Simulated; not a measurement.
# Ti3Cd, PBE0: a self-consistent calculation at fixed positions

Program: an electronic-structure code (development build), plane waves with its own PAW datasets. The cell is a known structure type with other elements put in, at an estimated volume. It was generated, and needn't be a real material.

## Input

Lengths are in Å, energies in eV and positions fractional. Keys for the starting density, mixing and convergence are left out.

```yaml
crystal:
  lattice:
    - [4.250013, 0.0, 0.0]
    - [0.0, 4.250013, 0.0]
    - [0.0, 0.0, 4.009446]
  atoms:
    - { symbol: Ti, position: [0.0, 0.5, 0.5] }
    - { symbol: Ti, position: [0.5, 0.0, 0.5] }
    - { symbol: Cd, position: [0.0, 0.0, 0.0] }
    - { symbol: Ti, position: [0.5, 0.5, 0.0] }
kpoints:
  mp_grid: { grid: [3, 3, 3], shift: [0, 0, 0] }
magnetization:
  spin_polarized: false
scf:
  occupations: { method: fermi_dirac }
hamiltonian:
  pseudopotentials: { kind: paw }
  xc: pbe0
basis:
  ecutwfc: 420
```

## Result

The hybrid ran on the mesh above. Its free energy and density were then corrected to a 4×4×5 mesh, by adding the change that a PBE run showed between the two meshes.

- Free energy: -15754.5166 eV per cell, -3938.6292 eV per atom (its zero depends on the PAW datasets)
- Valence electrons: 56
- k-points at the start of the run: 6
- Spin: not polarised

Electrons near each atom are the smooth valence density's integral over a sphere (radii in Å: Ti 1.40, Cd 1.40). The spheres may overlap, only waves up to 11 Å⁻¹ are summed, and the values aren't ionic charges.

| Atom | Electrons |
|---|---|
| Ti 1 | 10.76 |
| Ti 2 | 10.76 |
| Cd 3 | 19.10 |
| Ti 4 | 10.79 |

Long-wave Fourier components of the smooth valence density, as its integral over the cell times exp(-iG·r), in electrons:

| h k l | d, Å | Re | Im |
|---|---|---|---|
| 0 1 0 | 4.250 | 7.03 | 0.00 |
| 1 0 0 | 4.250 | 7.03 | 0.00 |
| 0 0 1 | 4.009 | 6.93 | 0.00 |
| 1 1 0 | 3.005 | 6.41 | 0.00 |
| 1 -1 0 | 3.005 | 6.41 | 0.00 |
| 0 1 1 | 2.916 | 6.29 | 0.00 |
| 0 1 -1 | 2.916 | 6.29 | 0.00 |
| 1 0 1 | 2.916 | 6.29 | 0.00 |
| 1 0 -1 | 2.916 | 6.29 | 0.00 |
| 1 1 1 | 2.405 | 28.8 | 0.00 |
| 1 1 -1 | 2.405 | 28.8 | 0.00 |
| 1 -1 1 | 2.405 | 28.8 | 0.00 |
| 1 -1 -1 | 2.405 | 28.8 | 0.00 |
| 0 2 0 | 2.125 | 25.2 | 0.00 |

This state isn't known to be the ground state.
